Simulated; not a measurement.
# O2Cl2Ti2, r2SCAN +U: a self-consistent calculation at fixed positions

Program: an electronic-structure code (development build), plane waves with its own PAW datasets. The cell matches entry 1534961 of the Crystallography Open Database, at 1.006 times its volume per atom.

## Input

Lengths are in Å, energies in eV and positions fractional. Keys for the starting density, mixing and convergence are left out.

```yaml
crystal:
  lattice:
    - [3.79335297, 0.0, 0.0]
    - [0.0, 3.36752755, 0.0]
    - [0.0, 0.0, 8.06062457]
  atoms:
    - { symbol: O, position: [0.75, 0.75, 0.9446] }
    - { symbol: O, position: [0.25, 0.25, 0.0554] }
    - { symbol: Cl, position: [0.25, 0.25, 0.66804] }
    - { symbol: Cl, position: [0.75, 0.75, 0.33196] }
    - { symbol: Ti, position: [0.25, 0.75, 0.88068], spin: -0.33 }
    - { symbol: Ti, position: [0.75, 0.25, 0.11932], spin: -0.33 }
kpoints:
  mp_grid: { grid: [5, 5, 3], shift: [0.5, 0.0, 0.5] }
magnetization:
  spin_polarized: true
scf:
  occupations: { method: fermi_dirac }
  lower_state_search: "off"
hamiltonian:
  pseudopotentials: { kind: paw }
  xc: r2scan
  hubbard:
    projectors: all-electron-ortho-atomic
    sites: [{ species: Ti, l: d, u_eff: 1.46 }]
basis:
  ecutwfc: 500
```

## Result

- Free energy: -8321.7413 eV per cell, -1386.9569 eV per atom (its zero depends on the PAW datasets)
- Valence electrons: 50
- Spin: collinear
- Total spin moment of the cell: about -2.0 μB

Electrons near each atom are the smooth valence density's integral over a sphere (radii in Å: O 0.95, Cl 1.28, Ti 1.40). The spheres may overlap, only waves up to 11 Å⁻¹ are summed, and the values aren't ionic charges. The spin moments are the program's own, from other spheres that don't overlap.

| Atom | Electrons | Spin moment, μB |
|---|---|---|
| O 1 | 5.82 | 0.01 |
| O 2 | 5.82 | 0.01 |
| Cl 3 | 6.30 | -0.01 |
| Cl 4 | 6.30 | -0.01 |
| Ti 5 | 11.24 | -0.70 |
| Ti 6 | 11.24 | -0.70 |

Long-wave Fourier components of the smooth valence density, as its integral over the cell times exp(-iG·r), in electrons:

| h k l | d, Å | Re | Im |
|---|---|---|---|
| 0 0 1 | 8.061 | 20.5 | 0.00 |
| 0 0 2 | 4.030 | 4.22 | 0.00 |
| 1 0 1 | 3.432 | 14.7 | 0.00 |
| 1 0 -1 | 3.432 | -14.7 | 0.00 |
| 0 1 1 | 3.107 | -6.67 | 0.00 |
| 0 1 -1 | 3.107 | 6.67 | 0.00 |
| 1 0 2 | 2.762 | 2.82 | 0.00 |
| 1 0 -2 | 2.762 | -2.82 | 0.00 |
| 0 0 3 | 2.687 | 1.92 | 0.00 |
| 0 1 2 | 2.584 | -22.5 | 0.00 |
| 0 1 -2 | 2.584 | 22.5 | 0.00 |
| 1 1 0 | 2.518 | -0.66 | 0.00 |
| 1 -1 0 | 2.518 | 0.66 | 0.00 |
| 1 1 1 | 2.404 | 3.83 | 0.00 |

This state isn't known to be the ground state.
